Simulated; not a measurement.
# Ti2Pr2Ge2, PBE: a self-consistent calculation at fixed positions

Program: an electronic-structure code (development build), plane waves with its own PAW datasets. The cell is disordered. It was generated, and needn't be a real material.

## Input

Lengths are in Å, energies in eV and positions fractional. Keys for the starting density, mixing and convergence are left out.

```yaml
crystal:
  lattice:
    - [5.034978, -0.198641, 0.288994]
    - [-0.559202, 5.698291, -1.045475]
    - [0.117422, -0.45143, 4.8192]
  atoms:
    - { symbol: Ti, position: [0.317567, 0.718484, 0.403381] }
    - { symbol: Ti, position: [0.243357, 0.469147, 0.827234] }
    - { symbol: Pr, position: [0.793628, 0.748938, 0.765486] }
    - { symbol: Pr, position: [0.943563, 0.244292, 0.278602] }
    - { symbol: Ge, position: [0.421111, 0.034139, 0.117981] }
    - { symbol: Ge, position: [0.658106, 0.231998, 0.797671] }
kpoints:
  mp_grid: { grid: [4, 3, 4], shift: [0.5, 0.0, 0.5] }
magnetization:
  spin_polarized: false
scf:
  occupations: { method: fermi_dirac }
  lower_state_search: "off"
hamiltonian:
  pseudopotentials: { kind: paw }
  xc: pbe
basis:
  ecutwfc: 420
```

## Result

- Free energy: -27456.4610 eV per cell, -4576.0768 eV per atom (its zero depends on the PAW datasets)
- Energy extrapolated to zero smearing: -27456.0614 eV per cell
- Valence electrons: 78
- k-points at the start of the run: 24
- Spin: not polarised

Electrons near each atom are the smooth valence density's integral over a sphere (radii in Å: Ti 1.40, Pr 1.40, Ge 1.40). The spheres may overlap, only waves up to 11 Å⁻¹ are summed, and the values aren't ionic charges.

| Atom | Electrons |
|---|---|
| Ti 1 | 10.81 |
| Ti 2 | 10.89 |
| Pr 3 | 10.61 |
| Pr 4 | 10.66 |
| Ge 5 | 13.20 |
| Ge 6 | 13.23 |

Long-wave Fourier components of the smooth valence density, as its integral over the cell times exp(-iG·r), in electrons:

| h k l | d, Å | Re | Im |
|---|---|---|---|
| 0 1 0 | 5.555 | 1.73 | -6.89 |
| 1 0 0 | 4.988 | -9.53 | -2.16 |
| 0 0 1 | 4.653 | 8.08 | 6.36 |
| 0 1 -1 | 4.146 | 6.14 | 2.53 |
| 1 -1 0 | 3.970 | -19.2 | 6.91 |
| 1 1 0 | 3.498 | 0.09 | 5.46 |
| 1 0 1 | 3.487 | -19.6 | -0.07 |
| 1 -1 1 | 3.428 | 1.91 | 1.80 |
| 1 0 -1 | 3.324 | 6.20 | 2.77 |
| 0 1 1 | 3.178 | 6.96 | -21.2 |
| 1 1 -1 | 2.993 | 9.24 | 4.84 |
| 0 2 0 | 2.777 | -10.3 | -6.54 |
| 1 -1 -1 | 2.730 | -3.79 | -13.6 |
| 0 2 -1 | 2.722 | 16.4 | 5.12 |

This state isn't known to be the ground state.
